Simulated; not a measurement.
# Rh7Mo6, PBEsol: a self-consistent calculation at fixed positions

Program: an electronic-structure code (development build), plane waves with its own PAW datasets. The cell is a known structure type with other elements put in, at an estimated volume. It was generated, and needn't be a real material.

## Input

Lengths are in Å, energies in eV and positions fractional. Keys for the starting density, mixing and convergence are left out.

```yaml
crystal:
  lattice:
    - [2.423441, 4.197521, 0.0]
    - [-2.423441, 4.197521, 0.0]
    - [0.0, -2.798347, 8.690526]
  atoms:
    - { symbol: Rh, position: [0.0895, 0.0895, 0.7686] }
    - { symbol: Rh, position: [0.5896, 0.0895, 0.7686] }
    - { symbol: Rh, position: [0.0895, 0.5896, 0.7686] }
    - { symbol: Rh, position: [0.4104, 0.9105, 0.2314] }
    - { symbol: Rh, position: [0.9105, 0.9105, 0.2314] }
    - { symbol: Rh, position: [0.9105, 0.4104, 0.2314] }
    - { symbol: Mo, position: [0.1655, 0.1655, 0.4965] }
    - { symbol: Mo, position: [0.8345, 0.8345, 0.5035] }
    - { symbol: Rh, position: [0.0, 0.0, 0.0] }
    - { symbol: Mo, position: [0.4518, 0.4518, 0.3554] }
    - { symbol: Mo, position: [0.5482, 0.5482, 0.6446] }
    - { symbol: Mo, position: [0.3483, 0.3483, 0.0449] }
    - { symbol: Mo, position: [0.6517, 0.6517, 0.9551] }
kpoints:
  mp_grid: { grid: [4, 4, 2], shift: [0.0, 0.0, 0.0] }
magnetization:
  spin_polarized: false
scf:
  occupations: { method: fermi_dirac }
  lower_state_search: "off"
hamiltonian:
  pseudopotentials: { kind: paw }
  xc: pbesol
basis:
  ecutwfc: 420
```

## Result

- Free energy: -73754.5516 eV per cell, -5673.4270 eV per atom (its zero depends on the PAW datasets)
- Energy extrapolated to zero smearing: -73754.3651 eV per cell
- Valence electrons: 203
- k-points at the start of the run: 14
- Spin: not polarised

Electrons near each atom are the smooth valence density's integral over a sphere (radii in Å: Rh 1.40, Mo 1.40). The spheres may overlap, only waves up to 11 Å⁻¹ are summed, and the values aren't ionic charges.

| Atom | Electrons |
|---|---|
| Rh 1 | 17.09 |
| Rh 2 | 17.09 |
| Rh 3 | 17.09 |
| Rh 4 | 17.09 |
| Rh 5 | 17.09 |
| Rh 6 | 17.09 |
| Mo 7 | 12.77 |
| Mo 8 | 12.77 |
| Rh 9 | 17.00 |
| Mo 10 | 12.96 |
| Mo 11 | 12.96 |
| Mo 12 | 12.72 |
| Mo 13 | 12.72 |

Long-wave Fourier components of the smooth valence density, as its integral over the cell times exp(-iG·r), in electrons:

| h k l | d, Å | Re | Im |
|---|---|---|---|
| 0 0 1 | 8.691 | 10.3 | 0.00 |
| 0 0 2 | 4.345 | -32.0 | 0.00 |
| 0 1 0 | 4.144 | 14.8 | 0.00 |
| 1 0 0 | 4.144 | 14.8 | 0.00 |
| 1 1 -1 | 4.144 | 14.8 | 0.00 |
| 0 1 -1 | 3.995 | 1.92 | 0.00 |
| 1 1 0 | 3.995 | 1.92 | 0.00 |
| 1 0 -1 | 3.995 | 1.92 | 0.00 |
| 0 1 1 | 3.529 | 9.99 | 0.00 |
| 1 0 1 | 3.529 | 9.99 | 0.00 |
| 1 1 -2 | 3.529 | 9.99 | 0.00 |
| 1 1 1 | 3.270 | -4.19 | 0.00 |
| 0 1 -2 | 3.270 | -4.19 | 0.00 |
| 1 0 -2 | 3.270 | -4.19 | 0.00 |

This state isn't known to be the ground state.
